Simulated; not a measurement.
# V3SbPt8, r2SCAN: a self-consistent calculation at fixed positions

Program: an electronic-structure code (development build), plane waves with its own PAW datasets. The cell is a crystal's, with a point defect. It was generated, and needn't be a real material.

## Input

Lengths are in Å, energies in eV and positions fractional. Keys for the starting density, mixing and convergence are left out.

```yaml
crystal:
  lattice:
    - [0.03273, 4.946371, 0.072109]
    - [4.294038, -2.444447, -0.159717]
    - [0.27926, -0.142982, -9.741718]
  atoms:
    - { symbol: V, position: [0.205422, 0.989706, 0.366888] }
    - { symbol: V, position: [0.21489, 0.00696, 0.878551] }
    - { symbol: V, position: [0.744748, 0.971459, 0.123559] }
    - { symbol: Sb, position: [0.786701, 0.005145, 0.620235] }
    - { symbol: Pt, position: [0.913491, 0.343541, 0.364779] }
    - { symbol: Pt, position: [0.893437, 0.315658, 0.876652] }
    - { symbol: Pt, position: [0.11287, 0.66266, 0.131733] }
    - { symbol: Pt, position: [0.118467, 0.688682, 0.63976] }
    - { symbol: Pt, position: [0.455317, 0.336742, 0.128603] }
    - { symbol: Pt, position: [0.424066, 0.328558, 0.620721] }
    - { symbol: Pt, position: [0.564972, 0.664031, 0.375496] }
    - { symbol: Pt, position: [0.560804, 0.670606, 0.864227] }
kpoints:
  mp_grid: { grid: [4, 4, 2], shift: [0.0, 0.5, 0.5] }
magnetization:
  spin_polarized: false
scf:
  occupations: { method: fermi_dirac, width: 0.1462 }
  lower_state_search: "off"
hamiltonian:
  pseudopotentials: { kind: paw }
  xc: r2scan
basis:
  ecutwfc: 500
```

## Result

- Free energy: -115547.1337 eV per cell, -9628.9278 eV per atom (its zero depends on the PAW datasets)
- Energy extrapolated to zero smearing: -115546.7778 eV per cell
- Valence electrons: 198
- k-points at the start of the run: 16
- Spin: not polarised

Electrons near each atom are the smooth valence density's integral over a sphere (radii in Å: V 1.40, Sb 1.40, Pt 1.40). The spheres may overlap, only waves up to 11 Å⁻¹ are summed, and the values aren't ionic charges.

| Atom | Electrons |
|---|---|
| V 1 | 11.84 |
| V 2 | 11.84 |
| V 3 | 11.84 |
| Sb 4 | 13.12 |
| Pt 5 | 16.98 |
| Pt 6 | 16.95 |
| Pt 7 | 16.96 |
| Pt 8 | 17.00 |
| Pt 9 | 16.91 |
| Pt 10 | 17.02 |
| Pt 11 | 16.98 |
| Pt 12 | 16.96 |

Long-wave Fourier components of the smooth valence density, as its integral over the cell times exp(-iG·r), in electrons:

| h k l | d, Å | Re | Im |
|---|---|---|---|
| 0 0 1 | 9.726 | -0.68 | 0.28 |
| 0 0 2 | 4.863 | -7.01 | -1.10 |
| 1 0 0 | 4.315 | -0.58 | -0.85 |
| 0 1 0 | 4.305 | -12.1 | 2.11 |
| 1 -1 0 | 4.261 | 1.56 | 3.15 |
| 0 1 1 | 4.023 | 0.04 | 3.29 |
| 1 -1 -1 | 3.983 | -1.55 | -2.42 |
| 1 0 1 | 3.948 | -0.67 | 2.10 |
| 1 0 -1 | 3.940 | -2.29 | 0.83 |
| 0 1 -1 | 3.855 | -0.72 | -4.37 |
| 1 -1 1 | 3.827 | -5.41 | 1.86 |
| 0 1 2 | 3.320 | 4.55 | -4.72 |
| 1 -1 -2 | 3.295 | 16.2 | -0.96 |
| 0 0 3 | 3.242 | 1.25 | 2.18 |

This state isn't known to be the ground state.
